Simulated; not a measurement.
# GaHSbCo, PBE0: a self-consistent calculation at fixed positions

Program: an electronic-structure code (development build), plane waves with its own PAW datasets. The cell is a known structure type with other elements put in, then strained and with its atoms displaced. It was generated, and needn't be a real material.

## Input

Lengths are in Å, energies in eV and positions fractional. Keys for the starting density, mixing and convergence are left out.

```yaml
crystal:
  lattice:
    - [2.049569, 3.539382, -0.00361]
    - [-2.038757, 3.53314, -0.017929]
    - [0.016557, -0.014379, 4.702047]
  atoms:
    - { symbol: Ga, position: [0.706482, 0.637833, 0.549966] }
    - { symbol: H, position: [0.705883, 0.612303, 0.96564] }
    - { symbol: Sb, position: [0.34123, 0.303696, 0.431733] }
    - { symbol: Co, position: [0.097269, 0.944644, 0.027029], spin: 3.0 }
kpoints:
  mp_grid: { grid: [5, 5, 4], shift: [0, 0, 0] }
magnetization:
  spin_polarized: true
scf:
  occupations: { method: fermi_dirac, width: 0.1074 }
hamiltonian:
  pseudopotentials: { kind: paw }
  xc: pbe0
basis:
  ecutwfc: 420
```

## Result

- Free energy: -15409.1884 eV per cell, -3852.2971 eV per atom (its zero depends on the PAW datasets)
- Energy extrapolated to zero smearing: -15409.1855 eV per cell
- Valence electrons: 46
- k-points at the start of the run: 51
- Spin: collinear
- Total spin moment of the cell: about 2.0 μB

Electrons near each atom are the smooth valence density's integral over a sphere (radii in Å: Ga 1.40, H 0.66, Sb 1.40, Co 1.39). The spheres may overlap, only waves up to 11 Å⁻¹ are summed, and the values aren't ionic charges. The spin moments are the program's own, from other spheres that don't overlap.

| Atom | Electrons | Spin moment, μB |
|---|---|---|
| Ga 1 | 12.37 | 0.00 |
| H 2 | 0.59 | 0.00 |
| Sb 3 | 13.45 | 0.00 |
| Co 4 | 15.90 | 1.85 |

Long-wave Fourier components of the smooth valence density, as its integral over the cell times exp(-iG·r), in electrons:

| h k l | d, Å | Re | Im |
|---|---|---|---|
| 0 0 1 | 4.702 | -5.63 | -3.86 |
| 1 0 0 | 3.544 | 2.66 | -6.11 |
| 1 1 0 | 3.536 | 1.01 | -4.45 |
| 0 1 0 | 3.535 | 2.38 | 3.07 |
| 0 1 -1 | 2.838 | 23.6 | 8.11 |
| 1 1 -1 | 2.834 | 16.1 | -1.47 |
| 1 0 1 | 2.834 | 9.16 | -8.51 |
| 1 0 -1 | 2.826 | 23.0 | -7.30 |
| 1 1 1 | 2.818 | 25.3 | -4.31 |
| 0 1 1 | 2.813 | 14.0 | 2.72 |
| 0 0 2 | 2.351 | 21.8 | -2.68 |
| 2 1 0 | 2.045 | 19.4 | -9.40 |
| 1 -1 0 | 2.044 | 18.2 | -12.7 |
| 1 2 0 | 2.039 | 22.9 | 3.69 |

This state isn't known to be the ground state.
